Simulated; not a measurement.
# Mo2N2Br2, PBE: a self-consistent calculation at fixed positions

Program: an electronic-structure code (development build), plane waves with its own PAW datasets. The cell is a known structure type with other elements put in, then strained and with its atoms displaced. It was generated, and needn't be a real material.

## Input

Lengths are in Å, energies in eV and positions fractional. Keys for the starting density, mixing and convergence are left out.

```yaml
crystal:
  lattice:
    - [3.777644, 0.072894, 0.094486]
    - [0.062165, 3.434214, -0.094722]
    - [0.200472, -0.235661, 8.51727]
  atoms:
    - { symbol: Mo, position: [0.003106, 0.49187, 0.076739] }
    - { symbol: Mo, position: [0.48755, 0.004571, 0.924963] }
    - { symbol: "N", position: [0.001835, 0.004284, 0.958263] }
    - { symbol: "N", position: [0.501418, 0.493269, 0.047084] }
    - { symbol: Br, position: [0.993049, 0.005894, 0.323712] }
    - { symbol: Br, position: [0.484459, 0.514379, 0.668493] }
kpoints:
  mp_grid: { grid: [5, 5, 2], shift: [0.0, 0.5, 0.5] }
magnetization:
  spin_polarized: false
scf:
  occupations: { method: fermi_dirac }
  lower_state_search: "off"
hamiltonian:
  pseudopotentials: { kind: paw }
  xc: pbe
basis:
  ecutwfc: 420
```

## Result

- Free energy: -16246.7761 eV per cell, -2707.7960 eV per atom (its zero depends on the PAW datasets)
- Energy extrapolated to zero smearing: -16246.6978 eV per cell
- Valence electrons: 52
- k-points at the start of the run: 25
- Spin: not polarised

Electrons near each atom are the smooth valence density's integral over a sphere (radii in Å: Mo 1.40, N 1.02, Br 1.40). The spheres may overlap, only waves up to 11 Å⁻¹ are summed, and the values aren't ionic charges.

| Atom | Electrons |
|---|---|
| Mo 1 | 13.59 |
| Mo 2 | 13.54 |
| N 3 | 5.35 |
| N 4 | 5.32 |
| Br 5 | 6.07 |
| Br 6 | 6.05 |

Long-wave Fourier components of the smooth valence density, as its integral over the cell times exp(-iG·r), in electrons:

| h k l | d, Å | Re | Im |
|---|---|---|---|
| 0 0 1 | 8.499 | 25.9 | -0.41 |
| 0 0 2 | 4.250 | 13.6 | -0.64 |
| 1 0 0 | 3.772 | 0.04 | -1.18 |
| 1 0 1 | 3.514 | 0.88 | -13.0 |
| 0 1 0 | 3.428 | 0.02 | -0.77 |
| 1 0 -1 | 3.386 | -0.52 | 11.1 |
| 0 1 -1 | 3.244 | 0.69 | -4.71 |
| 0 1 1 | 3.119 | -0.25 | 2.89 |
| 1 0 2 | 2.894 | -0.13 | -4.52 |
| 0 0 3 | 2.833 | 11.7 | 0.12 |
| 1 0 -2 | 2.753 | -0.30 | 3.76 |
| 0 1 -2 | 2.745 | -0.04 | -19.2 |
| 0 1 2 | 2.597 | 0.12 | 16.6 |
| 1 1 0 | 2.588 | -2.91 | -0.54 |

This state isn't known to be the ground state.
